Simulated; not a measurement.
# Os4Se7S, PBE: a self-consistent calculation at fixed positions

Program: an electronic-structure code (development build), plane waves with its own PAW datasets. The cell is a crystal's, with a point defect. It was generated, and needn't be a real material.

## Input

Lengths are in Å, energies in eV and positions fractional. Keys for the starting density, mixing and convergence are left out.

```yaml
crystal:
  lattice:
    - [5.977621, 0.00244, 0.001376]
    - [0.00244, 5.979061, -0.003552]
    - [0.001376, -0.003552, 5.964127]
  atoms:
    - { symbol: Os, position: [0.954423, 0.023635, 0.012858] }
    - { symbol: Os, position: [0.531356, 0.999069, 0.527397] }
    - { symbol: Os, position: [0.527714, 0.478507, 0.021079] }
    - { symbol: Os, position: [0.01476, 0.525825, 0.501305] }
    - { symbol: Se, position: [0.371034, 0.391812, 0.411921] }
    - { symbol: Se, position: [0.136794, 0.631232, 0.932231] }
    - { symbol: Se, position: [0.895748, 0.08207, 0.635454] }
    - { symbol: Se, position: [0.590918, 0.878073, 0.153384] }
    - { symbol: Se, position: [0.656934, 0.630564, 0.645213] }
    - { symbol: S, position: [0.9071, 0.390611, 0.115293] }
    - { symbol: Se, position: [0.125954, 0.902273, 0.413914] }
    - { symbol: Se, position: [0.368027, 0.08839, 0.888298] }
kpoints:
  mp_grid: { grid: [3, 3, 3], shift: [0.0, 0.0, 0.0] }
magnetization:
  spin_polarized: false
scf:
  occupations: { method: fermi_dirac, width: 0.0127 }
  lower_state_search: "off"
hamiltonian:
  pseudopotentials: { kind: paw }
  xc: pbe
total_charge: -1
basis:
  ecutwfc: 420
```

## Result

- Free energy: -84706.2628 eV per cell, -7058.8552 eV per atom (its zero depends on the PAW datasets)
- Energy extrapolated to zero smearing: -84706.2594 eV per cell
- Valence electrons: 183
- k-points at the start of the run: 14
- Spin: not polarised

Electrons near each atom are the smooth valence density's integral over a sphere (radii in Å: Os 1.40, Se 1.40, S 1.32). The spheres may overlap, only waves up to 11 Å⁻¹ are summed, and the values aren't ionic charges.

| Atom | Electrons |
|---|---|
| Os 1 | 15.16 |
| Os 2 | 15.28 |
| Os 3 | 14.97 |
| Os 4 | 15.05 |
| Se 5 | 15.33 |
| Se 6 | 15.22 |
| Se 7 | 15.72 |
| Se 8 | 15.44 |
| Se 9 | 15.40 |
| S 10 | 5.67 |
| Se 11 | 15.48 |
| Se 12 | 15.31 |

Long-wave Fourier components of the smooth valence density, as its integral over the cell times exp(-iG·r), in electrons:

| h k l | d, Å | Re | Im |
|---|---|---|---|
| 0 1 0 | 5.979 | 12.3 | 10.8 |
| 1 0 0 | 5.978 | -4.90 | -3.10 |
| 0 0 1 | 5.964 | -6.84 | 6.91 |
| 1 1 0 | 4.229 | -0.80 | 9.45 |
| 1 -1 0 | 4.226 | 9.12 | 2.43 |
| 0 1 -1 | 4.225 | -1.60 | -1.45 |
| 1 0 1 | 4.223 | -12.4 | 3.10 |
| 1 0 -1 | 4.221 | 0.65 | -7.68 |
| 0 1 1 | 4.220 | 3.73 | 1.95 |
| 1 1 -1 | 3.451 | 3.16 | -0.60 |
| 1 -1 1 | 3.450 | 6.27 | 0.50 |
| 1 1 1 | 3.449 | 15.1 | -1.76 |
| 1 -1 -1 | 3.446 | -3.06 | 1.29 |
| 0 2 0 | 2.990 | 50.6 | -9.61 |

This state isn't known to be the ground state.
